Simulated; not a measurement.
# HfHg, PBE: a self-consistent calculation at fixed positions

Program: an electronic-structure code (development build), plane waves with its own PAW datasets. The cell is a known structure type with other elements put in, at an estimated volume. It was generated, and needn't be a real material.

## Input

Lengths are in Å, energies in eV and positions fractional. Keys for the starting density, mixing and convergence are left out.

```yaml
crystal:
  lattice:
    - [3.542272, 0.0, 0.0]
    - [0.0, 3.542272, 0.0]
    - [0.0, 0.0, 3.542272]
  atoms:
    - { symbol: Hf, position: [0.5, 0.5, 0.5] }
    - { symbol: Hg, position: [0.0, 0.0, 0.0] }
kpoints:
  mp_grid: { grid: [5, 5, 5], shift: [0.0, 0.0, 0.0] }
magnetization:
  spin_polarized: false
scf:
  occupations: { method: fermi_dirac }
  lower_state_search: "off"
hamiltonian:
  pseudopotentials: { kind: paw }
  xc: pbe
basis:
  ecutwfc: 420
```

## Result

- Free energy: -29534.7644 eV per cell, -14767.3822 eV per atom (its zero depends on the PAW datasets)
- Energy extrapolated to zero smearing: -29534.7443 eV per cell
- Valence electrons: 46
- k-points at the start of the run: 10
- Spin: not polarised

Electrons near each atom are the smooth valence density's integral over a sphere (radii in Å: Hf 1.40, Hg 1.40). The spheres may overlap, only waves up to 11 Å⁻¹ are summed, and the values aren't ionic charges.

| Atom | Electrons |
|---|---|
| Hf 1 | 23.78 |
| Hg 2 | 18.73 |

Long-wave Fourier components of the smooth valence density, as its integral over the cell times exp(-iG·r), in electrons:

| h k l | d, Å | Re | Im |
|---|---|---|---|
| 0 0 1 | 3.542 | -4.98 | 0.00 |
| 0 1 0 | 3.542 | -4.98 | 0.00 |
| 1 0 0 | 3.542 | -4.98 | 0.00 |
| 0 1 1 | 2.505 | 25.5 | 0.00 |
| 0 1 -1 | 2.505 | 25.5 | 0.00 |
| 1 0 1 | 2.505 | 25.5 | 0.00 |
| 1 0 -1 | 2.505 | 25.5 | 0.00 |
| 1 1 0 | 2.505 | 25.5 | 0.00 |
| 1 -1 0 | 2.505 | 25.5 | 0.00 |
| 1 1 1 | 2.045 | -4.51 | 0.00 |
| 1 1 -1 | 2.045 | -4.51 | 0.00 |
| 1 -1 1 | 2.045 | -4.51 | 0.00 |
| 1 -1 -1 | 2.045 | -4.51 | 0.00 |
| 0 0 2 | 1.771 | 16.7 | 0.00 |

This state isn't known to be the ground state.
